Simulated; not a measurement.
# Cu2S2Fe2O2, PBE +U: a self-consistent calculation at fixed positions

Program: an electronic-structure code (development build), plane waves with its own PAW datasets. The cell is strained, with displaced atoms. It was generated, and needn't be a real material.

## Input

Lengths are in Å, energies in eV and positions fractional. Keys for the starting density, mixing and convergence are left out.

```yaml
crystal:
  lattice:
    - [3.877994, 0.001789, 0.000942]
    - [0.001789, 3.882923, -0.004855]
    - [0.00213, -0.010982, 8.777297]
  atoms:
    - { symbol: Cu, position: [0.755928, 0.252271, 0.495627], spin: 1.0 }
    - { symbol: Cu, position: [0.259394, 0.732329, 0.503534], spin: -1.0 }
    - { symbol: S, position: [0.257725, 0.250439, 0.342683] }
    - { symbol: S, position: [0.749056, 0.750527, 0.652821] }
    - { symbol: Fe, position: [0.260734, 0.744267, 0.001692], spin: 4.0 }
    - { symbol: Fe, position: [0.741978, 0.236432, 0.996811], spin: -4.0 }
    - { symbol: O, position: [0.255883, 0.241658, 0.923929] }
    - { symbol: O, position: [0.749424, 0.743659, 0.077726] }
kpoints:
  mp_grid: { grid: [5, 5, 2], shift: [0.5, 0.5, 0.0] }
magnetization:
  spin_polarized: true
scf:
  occupations: { method: fermi_dirac }
hamiltonian:
  pseudopotentials: { kind: paw }
  xc: pbe
  hubbard:
    projectors: all-electron-ortho-atomic
    sites:
      - { species: Cu, l: d, u_eff: 1.44 }
      - { species: Fe, l: d, u_eff: 1.82 }
basis:
  ecutwfc: 420
```

## Result

- Free energy: -25146.4833 eV per cell, -3143.3104 eV per atom (its zero depends on the PAW datasets)
- Energy extrapolated to zero smearing: -25146.4018 eV per cell
- Valence electrons: 94
- k-points at the start of the run: 26
- Spin: collinear
- Total spin moment of the cell: about 0.0 μB

Electrons near each atom are the smooth valence density's integral over a sphere (radii in Å: Cu 1.40, S 1.32, Fe 1.40, O 0.95). The spheres may overlap, only waves up to 11 Å⁻¹ are summed, and the values aren't ionic charges. The spin moments are the program's own, from other spheres that don't overlap.

| Atom | Electrons | Spin moment, μB |
|---|---|---|
| Cu 1 | 18.64 | -0.01 |
| Cu 2 | 18.65 | 0.00 |
| S 3 | 5.27 | 0.00 |
| S 4 | 5.29 | 0.00 |
| Fe 5 | 15.45 | 3.29 |
| Fe 6 | 15.46 | -3.28 |
| O 7 | 5.66 | 0.00 |
| O 8 | 5.65 | 0.00 |

Long-wave Fourier components of the smooth valence density, as its integral over the cell times exp(-iG·r), in electrons:

| h k l | d, Å | Re | Im |
|---|---|---|---|
| 0 0 1 | 8.777 | -2.11 | -0.10 |
| 0 0 2 | 4.389 | 62.3 | 0.27 |
| 0 1 0 | 3.883 | -1.31 | -0.05 |
| 1 0 0 | 3.878 | -2.27 | 0.04 |
| 0 1 -1 | 3.554 | 3.87 | -0.19 |
| 1 0 1 | 3.548 | -1.64 | -0.10 |
| 0 1 1 | 3.548 | 1.36 | 0.26 |
| 1 0 -1 | 3.547 | -0.75 | -0.11 |
| 0 0 3 | 2.926 | -0.67 | 0.27 |
| 0 1 -2 | 2.912 | -15.1 | -0.42 |
| 1 0 2 | 2.907 | 7.97 | -0.09 |
| 1 0 -2 | 2.905 | -11.3 | 0.22 |
| 0 1 2 | 2.905 | 12.6 | 0.44 |
| 1 1 0 | 2.745 | 36.4 | 0.99 |

This state isn't known to be the ground state.
